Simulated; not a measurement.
# Y4F4Se4, a composed functional: a self-consistent calculation at fixed positions

Program: an electronic-structure code (development build), plane waves with its own PAW datasets. The cell is a known structure type with other elements put in, then strained and with its atoms displaced. It was generated, and needn't be a real material.

## Input

Lengths are in Å, energies in eV and positions fractional. Keys for the starting density, mixing and convergence are left out.

```yaml
crystal:
  lattice:
    - [4.085985, -0.00622, -0.00839]
    - [-2.048379, 3.546383, 0.008948]
    - [-0.034479, 0.022554, 16.909741]
  atoms:
    - { symbol: "Y", position: [0.998112, 0.971551, 0.99485] }
    - { symbol: "Y", position: [0.990976, 0.95813, 0.504383] }
    - { symbol: F, position: [0.011626, 0.996459, 0.251885] }
    - { symbol: F, position: [0.991279, 0.995231, 0.736808] }
    - { symbol: "Y", position: [0.265368, 0.610589, 0.259958] }
    - { symbol: "Y", position: [0.66878, 0.333265, 0.750255] }
    - { symbol: F, position: [0.338824, 0.712771, 0.749614] }
    - { symbol: F, position: [0.684, 0.360582, 0.24895] }
    - { symbol: Se, position: [0.266743, 0.579421, 0.0867] }
    - { symbol: Se, position: [0.665232, 0.324638, 0.586248] }
    - { symbol: Se, position: [0.355766, 0.660726, 0.418331] }
    - { symbol: Se, position: [0.636849, 0.345014, 0.918519] }
kpoints:
  mp_grid: { grid: [5, 5, 1], shift: [0.0, 0.0, 0.5] }
magnetization:
  spin_polarized: false
scf:
  occupations: { method: fermi_dirac, width: 0.1283 }
  lower_state_search: "off"
hamiltonian:
  pseudopotentials: { kind: paw }
  xc: { exchange: { pbe: 0.39, rpbe: 0.61 }, correlation: pbe }
basis:
  ecutwfc: 420
```

## Result

- Free energy: -40562.0737 eV per cell, -3380.1728 eV per atom (its zero depends on the PAW datasets)
- Energy extrapolated to zero smearing: -40562.0732 eV per cell
- Valence electrons: 136
- k-points at the start of the run: 13
- Spin: not polarised

Electrons near each atom are the smooth valence density's integral over a sphere (radii in Å: Y 1.40, F 0.96, Se 1.40). The spheres may overlap, only waves up to 11 Å⁻¹ are summed, and the values aren't ionic charges.

| Atom | Electrons |
|---|---|
| Y 1 | 9.01 |
| Y 2 | 8.95 |
| F 3 | 6.76 |
| F 4 | 6.75 |
| Y 5 | 8.92 |
| Y 6 | 8.79 |
| F 7 | 6.75 |
| F 8 | 6.77 |
| Se 9 | 15.18 |
| Se 10 | 15.30 |
| Se 11 | 15.29 |
| Se 12 | 15.32 |

Long-wave Fourier components of the smooth valence density, as its integral over the cell times exp(-iG·r), in electrons:

| h k l | d, Å | Re | Im |
|---|---|---|---|
| 0 0 1 | 16.910 | -1.26 | 0.56 |
| 0 0 2 | 8.455 | 2.90 | -0.76 |
| 0 0 3 | 5.636 | 3.21 | 1.54 |
| 0 0 4 | 4.227 | 25.8 | 1.96 |
| 1 -1 0 | 3.544 | -7.85 | -3.36 |
| 0 1 0 | 3.543 | -18.4 | -1.91 |
| 1 0 0 | 3.535 | -7.69 | -2.02 |
| 1 -1 -1 | 3.472 | -20.0 | -0.61 |
| 0 1 1 | 3.470 | 12.1 | 2.62 |
| 0 1 -1 | 3.466 | -21.8 | -11.1 |
| 1 -1 1 | 3.466 | 24.3 | -3.30 |
| 1 0 -1 | 3.462 | 25.4 | 2.71 |
| 1 0 1 | 3.459 | -18.9 | -8.25 |
| 0 0 5 | 3.382 | -4.44 | 1.76 |

This state isn't known to be the ground state.
